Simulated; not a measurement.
# Sb4Cr4, PBE: a self-consistent calculation at fixed positions

Program: an electronic-structure code (development build), plane waves with its own PAW datasets. The cell is a crystal's, with a point defect. It was generated, and needn't be a real material.

## Input

Lengths are in Å, energies in eV and positions fractional. Keys for the starting density, mixing and convergence are left out.

```yaml
crystal:
  lattice:
    - [6.119515, 3.515408, 0.011831]
    - [-2.048453, 3.530328, 0.008082]
    - [0.002483, 0.013791, 5.42406]
  atoms:
    - { symbol: Sb, position: [0.001413, 0.994857, 0.987505] }
    - { symbol: Cr, position: [0.501504, 0.507209, 0.004271] }
    - { symbol: Cr, position: [0.002307, 0.003483, 0.499223] }
    - { symbol: Cr, position: [0.498274, 0.522404, 0.503901] }
    - { symbol: Sb, position: [0.170598, 0.500456, 0.248684] }
    - { symbol: Cr, position: [0.670422, 0.997781, 0.238676] }
    - { symbol: Sb, position: [0.340837, 0.006437, 0.745929] }
    - { symbol: Sb, position: [0.837943, 0.514647, 0.747302] }
kpoints:
  mp_grid: { grid: [3, 5, 4], shift: [0.5, 0.0, 0.5] }
magnetization:
  spin_polarized: false
scf:
  occupations: { method: fermi_dirac }
  lower_state_search: "off"
hamiltonian:
  pseudopotentials: { kind: paw }
  xc: pbe
basis:
  ecutwfc: 420
```

## Result

- Free energy: -39441.3612 eV per cell, -4930.1702 eV per atom (its zero depends on the PAW datasets)
- Energy extrapolated to zero smearing: -39441.1468 eV per cell
- Valence electrons: 116
- k-points at the start of the run: 30
- Spin: not polarised

Electrons near each atom are the smooth valence density's integral over a sphere (radii in Å: Sb 1.40, Cr 1.40). The spheres may overlap, only waves up to 11 Å⁻¹ are summed, and the values aren't ionic charges.

| Atom | Electrons |
|---|---|
| Sb 1 | 13.52 |
| Cr 2 | 13.37 |
| Cr 3 | 13.51 |
| Cr 4 | 13.35 |
| Sb 5 | 13.34 |
| Cr 6 | 13.08 |
| Sb 7 | 13.30 |
| Sb 8 | 13.34 |

Long-wave Fourier components of the smooth valence density, as the integral over the cell of the density times exp(-iG·r), in electrons:

| h k l | d, Å | Re | Im |
|---|---|---|---|
| 1 0 0 | 7.057 | 0.40 | -0.60 |
| 0 0 1 | 5.424 | 0.53 | 1.11 |
| 1 0 1 | 4.308 | -0.58 | 1.69 |
| 1 0 -1 | 4.294 | -0.44 | 0.28 |
| 0 1 0 | 4.082 | 0.08 | 2.93 |
| 1 -1 0 | 3.540 | 21.8 | 1.90 |
| 2 0 0 | 3.529 | 21.3 | 0.55 |
| 1 1 0 | 3.526 | 19.3 | -0.47 |
| 0 1 1 | 3.268 | -0.43 | 0.00 |
| 0 1 -1 | 3.255 | 0.29 | -0.84 |
| 1 -1 -1 | 2.967 | -31.9 | -1.34 |
| 1 1 1 | 2.963 | 29.2 | 1.25 |
| 2 0 1 | 2.962 | -31.8 | 1.56 |
| 1 -1 1 | 2.962 | 30.6 | 0.29 |

This state isn't known to be the ground state. Spin polarisation was switched off, and a magnetic state may lie much lower.
